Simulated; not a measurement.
# Ta2V4, PBE: a self-consistent calculation at fixed positions

Program: an electronic-structure code (development build), plane waves with its own PAW datasets. The cell matches entry 1527465 of the Crystallography Open Database, at 1.035 times its volume per atom.

## Input

Lengths are in Å, energies in eV and positions fractional. Keys for the starting density, mixing and convergence are left out.

```yaml
crystal:
  lattice:
    - [0.0, 3.621191, 3.621191]
    - [3.621191, 0.0, 3.621191]
    - [3.621191, 3.621191, 0.0]
  atoms:
    - { symbol: Ta, position: [0.0, 0.0, 0.0] }
    - { symbol: Ta, position: [0.25, 0.25, 0.25] }
    - { symbol: V, position: [0.625, 0.625, 0.625] }
    - { symbol: V, position: [0.125, 0.625, 0.625] }
    - { symbol: V, position: [0.625, 0.625, 0.125] }
    - { symbol: V, position: [0.625, 0.125, 0.625] }
kpoints:
  mp_grid: { grid: [4, 4, 4], shift: [0.0, 0.0, 0.0] }
magnetization:
  spin_polarized: false
scf:
  occupations: { method: fermi_dirac }
  lower_state_search: "off"
hamiltonian:
  pseudopotentials: { kind: paw }
  xc: pbe
basis:
  ecutwfc: 420
```

## Result

- Free energy: -31514.8283 eV per cell, -5252.4714 eV per atom (its zero depends on the PAW datasets)
- Energy extrapolated to zero smearing: -31514.6895 eV per cell
- Valence electrons: 78
- k-points at the start of the run: 8
- Spin: not polarised

Electrons near each atom are the smooth valence density's integral over a sphere (radii in Å: Ta 1.40, V 1.40). The spheres may overlap, only waves up to 11 Å⁻¹ are summed, and the values aren't ionic charges.

| Atom | Electrons |
|---|---|
| Ta 1 | 11.04 |
| Ta 2 | 11.04 |
| V 3 | 12.49 |
| V 4 | 12.49 |
| V 5 | 12.49 |
| V 6 | 12.49 |

Long-wave Fourier components of the smooth valence density, as its integral over the cell times exp(-iG·r), in electrons:

| h k l | d, Å | Re | Im |
|---|---|---|---|
| 0 1 0 | 4.181 | -5.45 | 5.45 |
| 1 0 0 | 4.181 | -5.45 | 5.45 |
| 1 1 1 | 4.181 | -5.45 | -5.45 |
| 0 0 1 | 4.181 | -5.45 | 5.45 |
| 0 1 -1 | 2.561 | 10.5 | 0.00 |
| 1 0 -1 | 2.561 | 10.5 | 0.00 |
| 1 1 2 | 2.561 | 10.5 | 0.00 |
| 1 -1 0 | 2.561 | 10.5 | 0.00 |
| 1 2 1 | 2.561 | 10.5 | 0.00 |
| 2 1 1 | 2.561 | 10.5 | 0.00 |
| 0 1 2 | 2.184 | 12.8 | 12.8 |
| 0 2 1 | 2.184 | 12.8 | 12.8 |
| 1 0 2 | 2.184 | 12.8 | 12.8 |
| 1 1 -1 | 2.184 | 12.8 | -12.8 |

This state isn't known to be the ground state.
